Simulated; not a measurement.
# Ba2Ir2F8, PBE: a self-consistent calculation at fixed positions

Program: an electronic-structure code (development build), plane waves with its own PAW datasets. The cell is a known structure type with other elements put in, at an estimated volume. It was generated, and needn't be a real material.

## Input

Lengths are in Å, energies in eV and positions fractional. Keys for the starting density, mixing and convergence are left out.

```yaml
crystal:
  lattice:
    - [4.222645, 0.0, 0.0]
    - [2.111323, -7.356709, 0.0]
    - [0.0, 0.0, -5.896535]
  atoms:
    - { symbol: Ba, position: [0.14581, 0.70838, 0.24417] }
    - { symbol: Ba, position: [0.85419, 0.29162, 0.74417] }
    - { symbol: Ir, position: [0.41216, 0.17568, 0.2805], spin: 1.0 }
    - { symbol: Ir, position: [0.58784, 0.82432, 0.7805], spin: 1.0 }
    - { symbol: F, position: [0.302, 0.396, 0.4826] }
    - { symbol: F, position: [0.698, 0.604, 0.9826] }
    - { symbol: F, position: [0.3329, 0.3342, 0.0107] }
    - { symbol: F, position: [0.6671, 0.6658, 0.5107] }
    - { symbol: F, position: [0.5243, 0.9514, 0.0939] }
    - { symbol: F, position: [0.4757, 0.0486, 0.5939] }
    - { symbol: F, position: [0.9202, 0.1596, 0.2853] }
    - { symbol: F, position: [0.0798, 0.8404, 0.7853] }
kpoints:
  mp_grid: { grid: [5, 3, 3], shift: [0.5, 0.0, 0.0] }
magnetization:
  spin_polarized: true
scf:
  occupations: { method: fermi_dirac, width: 0.0169 }
hamiltonian:
  pseudopotentials: { kind: paw }
  xc: pbe
basis:
  ecutwfc: 420
```

## Result

- Free energy: -42239.0023 eV per cell, -3519.9169 eV per atom (its zero depends on the PAW datasets)
- Energy extrapolated to zero smearing: -42238.9994 eV per cell
- Valence electrons: 110
- k-points at the start of the run: 16
- Spin: collinear
- Total spin moment of the cell: about 0.4 μB

Electrons near each atom are the smooth valence density's integral over a sphere (radii in Å: Ba 1.40, Ir 1.40, F 0.96). The spheres may overlap, only waves up to 11 Å⁻¹ are summed, and the values aren't ionic charges. The spin moments are the program's own, from other spheres that don't overlap.

| Atom | Electrons | Spin moment, μB |
|---|---|---|
| Ba 1 | 7.34 | 0.00 |
| Ba 2 | 7.34 | 0.00 |
| Ir 3 | 16.32 | 0.12 |
| Ir 4 | 16.32 | 0.12 |
| F 5 | 6.75 | 0.01 |
| F 6 | 6.75 | 0.01 |
| F 7 | 6.76 | 0.01 |
| F 8 | 6.76 | 0.01 |
| F 9 | 6.78 | 0.01 |
| F 10 | 6.78 | 0.01 |
| F 11 | 6.72 | 0.00 |
| F 12 | 6.72 | 0.00 |

Long-wave Fourier components of the smooth valence density, as its integral over the cell times exp(-iG·r), in electrons:

| h k l | d, Å | Re | Im |
|---|---|---|---|
| 0 1 0 | 7.357 | 12.3 | 0.00 |
| 0 1 1 | 4.601 | -21.7 | 7.23 |
| 0 1 -1 | 4.601 | 21.7 | 7.23 |
| 1 0 0 | 4.059 | -26.1 | 0.00 |
| 1 1 0 | 4.059 | -26.1 | 0.00 |
| 0 2 0 | 3.678 | -20.2 | 0.00 |
| 1 0 1 | 3.343 | -13.2 | 3.05 |
| 1 0 -1 | 3.343 | 13.2 | 3.05 |
| 1 1 1 | 3.343 | 13.2 | -3.05 |
| 1 1 -1 | 3.343 | -13.2 | -3.05 |
| 1 2 0 | 3.200 | 6.08 | 0.00 |
| 1 -1 0 | 3.200 | 6.08 | 0.00 |
| 0 2 1 | 3.121 | -24.6 | 9.64 |
| 0 2 -1 | 3.121 | 24.6 | 9.64 |

This state isn't known to be the ground state.
